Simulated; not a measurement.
# YRbSe2, r2SCAN with spin-orbit coupling: a self-consistent calculation at fixed positions

Program: an electronic-structure code (development build), plane waves with its own PAW datasets. The cell is a known structure type with other elements put in, at an estimated volume. It was generated, and needn't be a real material.

## Input

Lengths are in Å, energies in eV and positions fractional. Keys for the starting density, mixing and convergence are left out.

```yaml
crystal:
  lattice:
    - [4.118412, 0.0, 0.0]
    - [-2.059206, 3.566656, 0.0]
    - [-2.059206, 1.188885, 7.748142]
  atoms:
    - { symbol: "Y", position: [0.5, 0.5, 0.5] }
    - { symbol: Rb, position: [0.0, 0.0, 0.0] }
    - { symbol: Se, position: [0.2309, 0.7691, 0.6927] }
    - { symbol: Se, position: [0.7691, 0.2309, 0.3073] }
kpoints:
  mp_grid: { grid: [5, 5, 3], shift: [0.0, 0.0, 0.0] }
magnetization:
  noncollinear: true
  spin_orbit: true
scf:
  occupations: { method: fermi_dirac }
hamiltonian:
  pseudopotentials: { kind: paw_fr }
  xc: r2scan
basis:
  ecutwfc: 500
```

## Result

- Free energy: -18086.7023 eV per cell, -4521.6756 eV per atom (its zero depends on the PAW datasets)
- Energy extrapolated to zero smearing: -18086.7023 eV per cell
- Valence electrons: 52
- k-points at the start of the run: 24
- Spin: spinor wavefunctions, with every site's spin moment under 0.01 μB

Electrons near each atom are the smooth valence density's integral over a sphere (radii in Å: Y 1.40, Rb 1.40, Se 1.40). The spheres may overlap, only waves up to 11 Å⁻¹ are summed, and the values aren't ionic charges.

| Atom | Electrons |
|---|---|
| Y 1 | 8.80 |
| Rb 2 | 7.50 |
| Se 3 | 15.22 |
| Se 4 | 15.22 |

Long-wave Fourier components of the smooth valence density, as its integral over the cell times exp(-iG·r), in electrons:

| h k l | d, Å | Re | Im |
|---|---|---|---|
| 0 0 1 | 7.748 | -12.4 | 0.00 |
| 0 0 2 | 3.874 | -7.01 | 0.00 |
| 1 0 0 | 3.525 | 1.81 | 0.00 |
| 1 -1 -1 | 3.525 | 1.81 | 0.00 |
| 0 1 0 | 3.525 | 1.81 | 0.00 |
| 1 0 -1 | 3.410 | -12.3 | 0.00 |
| 1 -1 0 | 3.410 | -12.3 | 0.00 |
| 0 1 1 | 3.410 | -12.3 | 0.00 |
| 1 0 1 | 3.040 | 29.2 | 0.00 |
| 1 -1 -2 | 3.040 | 29.2 | 0.00 |
| 0 1 -1 | 3.040 | 29.2 | 0.00 |
| 0 1 2 | 2.830 | 10.9 | 0.00 |
| 1 0 -2 | 2.830 | 10.9 | 0.00 |
| 1 -1 1 | 2.830 | 10.9 | 0.00 |

This state isn't known to be the ground state.
